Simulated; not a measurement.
# ReS2F6, PBE: a self-consistent calculation at fixed positions

Program: an electronic-structure code (development build), plane waves with its own PAW datasets. The cell is a known structure type with other elements put in, at an estimated volume. It was generated, and needn't be a real material.

## Input

Lengths are in Å, energies in eV and positions fractional. Keys for the starting density, mixing and convergence are left out.

```yaml
crystal:
  lattice:
    - [3.288863, 5.696474, 0.0]
    - [-3.288863, 5.696474, 0.0]
    - [0.0, 0.0, 5.117831]
  atoms:
    - { symbol: Re, position: [0.0, 0.0, 0.0] }
    - { symbol: S, position: [0.6667, 0.6666, 0.703] }
    - { symbol: S, position: [0.3333, 0.3334, 0.297] }
    - { symbol: F, position: [0.3126, 0.8437, 0.2324] }
    - { symbol: F, position: [0.8437, 0.3126, 0.2324] }
    - { symbol: F, position: [0.8437, 0.8437, 0.2324] }
    - { symbol: F, position: [0.1563, 0.1563, 0.7676] }
    - { symbol: F, position: [0.1563, 0.6874, 0.7676] }
    - { symbol: F, position: [0.6874, 0.1563, 0.7676] }
kpoints:
  mp_grid: { grid: [3, 3, 4], shift: [0.0, 0.0, 0.0] }
magnetization:
  spin_polarized: false
scf:
  occupations: { method: fermi_dirac }
  lower_state_search: "off"
hamiltonian:
  pseudopotentials: { kind: paw }
  xc: pbe
basis:
  ecutwfc: 420
```

## Result

- Free energy: -17509.4353 eV per cell, -1945.4928 eV per atom (its zero depends on the PAW datasets)
- Energy extrapolated to zero smearing: -17509.0398 eV per cell
- Valence electrons: 69
- k-points at the start of the run: 14
- Spin: not polarised

Electrons near each atom are the smooth valence density's integral over a sphere (radii in Å: Re 1.40, S 1.32, F 0.96). The spheres may overlap, only waves up to 11 Å⁻¹ are summed, and the values aren't ionic charges.

| Atom | Electrons |
|---|---|
| Re 1 | 12.91 |
| S 2 | 4.58 |
| S 3 | 4.58 |
| F 4 | 6.54 |
| F 5 | 6.54 |
| F 6 | 6.54 |
| F 7 | 6.54 |
| F 8 | 6.54 |
| F 9 | 6.54 |

Long-wave Fourier components of the smooth valence density, as its integral over the cell times exp(-iG·r), in electrons:

| h k l | d, Å | Re | Im |
|---|---|---|---|
| 0 1 0 | 5.697 | 16.9 | 0.00 |
| 1 1 0 | 5.697 | 16.9 | 0.00 |
| 1 0 0 | 5.697 | 16.9 | 0.00 |
| 0 0 1 | 5.118 | 13.2 | 0.00 |
| 0 1 1 | 3.807 | 14.8 | 0.00 |
| 0 1 -1 | 3.807 | 8.28 | 0.00 |
| 1 0 1 | 3.807 | 14.8 | 0.00 |
| 1 0 -1 | 3.807 | 8.28 | 0.00 |
| 1 1 1 | 3.807 | 8.28 | 0.00 |
| 1 1 -1 | 3.807 | 14.8 | 0.00 |
| 1 2 0 | 3.289 | 3.26 | 0.00 |
| 1 -1 0 | 3.289 | 3.26 | 0.00 |
| 2 1 0 | 3.289 | 3.26 | 0.00 |
| 0 2 0 | 2.848 | -10.1 | 0.00 |

This state isn't known to be the ground state.
